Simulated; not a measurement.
# Se4MnCr2, PBE +U: a self-consistent calculation at fixed positions

Program: an electronic-structure code (development build), plane waves with its own PAW datasets. The cell is a known structure type with other elements put in, at an estimated volume. It was generated, and needn't be a real material.

## Input

Lengths are in Å, energies in eV and positions fractional. Keys for the starting density, mixing and convergence are left out.

```yaml
crystal:
  lattice:
    - [0.0, 3.479823, 0.0]
    - [3.972886, -1.739911, 5.492882]
    - [3.039742, 0.0, -5.492882]
  atoms:
    - { symbol: Se, position: [0.6353, 0.2706, 0.9746] }
    - { symbol: Se, position: [0.3647, 0.7294, 0.0254] }
    - { symbol: Mn, position: [0.0, 0.0, 0.0] }
    - { symbol: Se, position: [0.899, 0.798, 0.554] }
    - { symbol: Se, position: [0.101, 0.202, 0.446] }
    - { symbol: Cr, position: [0.2575, 0.515, 0.32] }
    - { symbol: Cr, position: [0.7425, 0.485, 0.68] }
kpoints:
  mp_grid: { grid: [5, 3, 3], shift: [0.0, 0.5, 0.0] }
magnetization:
  spin_polarized: true
scf:
  occupations: { method: gaussian, width: 0.2429 }
hamiltonian:
  pseudopotentials: { kind: paw }
  xc: pbe
  hubbard:
    projectors: atomic
    sites:
      - { species: Cr, l: d, u_eff: 5.24 }
      - { species: Mn, l: d, u_eff: 1.39 }
    double_counting: amf
basis:
  ecutwfc: 420
```

## Result

- Free energy: -32537.1228 eV per cell, -4648.1604 eV per atom (its zero depends on the PAW datasets)
- Energy extrapolated to zero smearing: -32537.0951 eV per cell
- Valence electrons: 107
- k-points at the start of the run: 23
- Spin: collinear
- Total spin moment of the cell: about 3.0 μB

Electrons near each atom are the smooth valence density's integral over a sphere (radii in Å: Se 1.40, Mn 1.40, Cr 1.40). The spheres may overlap, only waves up to 11 Å⁻¹ are summed, and the values aren't ionic charges. The spin moments are the program's own, from other spheres that don't overlap.

| Atom | Electrons | Spin moment, μB |
|---|---|---|
| Se 1 | 15.05 | -0.14 |
| Se 2 | 15.05 | -0.14 |
| Mn 3 | 14.32 | 3.51 |
| Se 4 | 15.13 | -0.18 |
| Se 5 | 15.13 | -0.18 |
| Cr 6 | 13.17 | 0.08 |
| Cr 7 | 13.17 | 0.08 |

Long-wave Fourier components of the smooth valence density, as its integral over the cell times exp(-iG·r), in electrons:

| h k l | d, Å | Re | Im |
|---|---|---|---|
| 0 1 0 | 6.136 | -6.48 | 0.00 |
| 0 0 1 | 5.682 | 4.02 | 0.00 |
| 0 1 -1 | 5.493 | 14.4 | 0.00 |
| 0 1 1 | 3.494 | 8.11 | 0.00 |
| 0 2 -1 | 3.363 | 7.21 | 0.00 |
| 1 0 0 | 3.348 | 13.4 | 0.00 |
| 1 -1 0 | 3.348 | 13.4 | 0.00 |
| 0 1 -2 | 3.136 | 6.22 | 0.00 |
| 0 2 0 | 3.068 | -10.5 | 0.00 |
| 1 0 -1 | 3.043 | 3.85 | 0.00 |
| 1 -1 1 | 3.043 | 3.85 | 0.00 |
| 0 0 2 | 2.841 | 34.8 | 0.00 |
| 1 -1 -1 | 2.748 | -41.2 | 0.00 |
| 1 0 1 | 2.748 | -41.2 | 0.00 |

This state isn't known to be the ground state.
